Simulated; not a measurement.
# Na2Sb2O6, a composed functional: a self-consistent calculation at fixed positions

Program: an electronic-structure code (development build), plane waves with its own PAW datasets. The cell is strained, with displaced atoms. It was generated, and needn't be a real material.

## Input

Lengths are in Å, energies in eV and positions fractional. Keys for the starting density, mixing and convergence are left out.

```yaml
crystal:
  lattice:
    - [2.534115, 4.677983, -0.007136]
    - [-2.677735, 4.760902, -0.029189]
    - [0.069967, -3.167302, 5.159887]
  atoms:
    - { symbol: Na, position: [0.65598, 0.615435, 0.889019] }
    - { symbol: Na, position: [0.369088, 0.346034, 0.076795] }
    - { symbol: Sb, position: [0.855973, 0.859552, 0.527288] }
    - { symbol: Sb, position: [0.130111, 0.175798, 0.455028] }
    - { symbol: O, position: [0.781003, 0.046346, 0.296315] }
    - { symbol: O, position: [0.422224, 0.80717, 0.318279] }
    - { symbol: O, position: [0.048308, 0.460698, 0.322008] }
    - { symbol: O, position: [0.181886, 0.980161, 0.699362] }
    - { symbol: O, position: [0.509441, 0.180331, 0.698748] }
    - { symbol: O, position: [0.930789, 0.555929, 0.703597] }
kpoints:
  mp_grid: { grid: [3, 3, 2], shift: [0, 0, 0] }
magnetization:
  spin_polarized: false
scf:
  occupations: { method: fermi_dirac }
hamiltonian:
  pseudopotentials: { kind: paw }
  xc:
    exchange: pbe
    correlation: pbe
    exx: { coeff: 0.226, omega: 0.277 }
basis:
  ecutwfc: 420
```

## Result

The hybrid ran on the mesh above. Its free energy and density were then corrected to a 4×4×4 mesh, by adding the change that a PBE run showed between the two meshes.

- Free energy: -19351.6214 eV per cell, -1935.1621 eV per atom (its zero depends on the PAW datasets)
- Valence electrons: 84
- k-points at the start of the run: 10
- Spin: not polarised

Electrons near each atom are the smooth valence density's integral over a sphere (radii in Å: Na 1.40, Sb 1.40, O 0.95). The spheres may overlap, only waves up to 11 Å⁻¹ are summed, and the values aren't ionic charges.

| Atom | Electrons |
|---|---|
| Na 1 | 8.47 |
| Na 2 | 8.46 |
| Sb 3 | 14.11 |
| Sb 4 | 14.52 |
| O 5 | 5.87 |
| O 6 | 5.82 |
| O 7 | 5.94 |
| O 8 | 5.86 |
| O 9 | 5.85 |
| O 10 | 5.78 |

Long-wave Fourier components of the smooth valence density, as the integral over the cell of the density times exp(-iG·r), in electrons:

| h k l | d, Å | Re | Im |
|---|---|---|---|
| 0 0 1 | 5.147 | -21.5 | 0.72 |
| 1 1 -1 | 4.521 | 2.89 | 2.74 |
| 0 1 0 | 4.414 | 6.34 | -2.66 |
| 1 0 0 | 4.326 | 7.91 | 0.14 |
| 1 1 0 | 4.012 | -15.0 | 0.00 |
| 0 1 -1 | 3.985 | -14.0 | 0.51 |
| 1 0 -1 | 3.883 | -14.9 | 0.83 |
| 1 1 -2 | 2.999 | -21.5 | 3.64 |
| 0 1 1 | 2.947 | -22.1 | -2.08 |
| 1 0 1 | 2.936 | -24.3 | -0.56 |
| 1 2 -1 | 2.730 | 16.9 | -2.29 |
| 2 1 -1 | 2.656 | 16.8 | -7.35 |
| 1 -1 0 | 2.605 | 16.8 | -1.60 |
| 0 1 -2 | 2.581 | 6.68 | 0.74 |

This state isn't known to be the ground state.
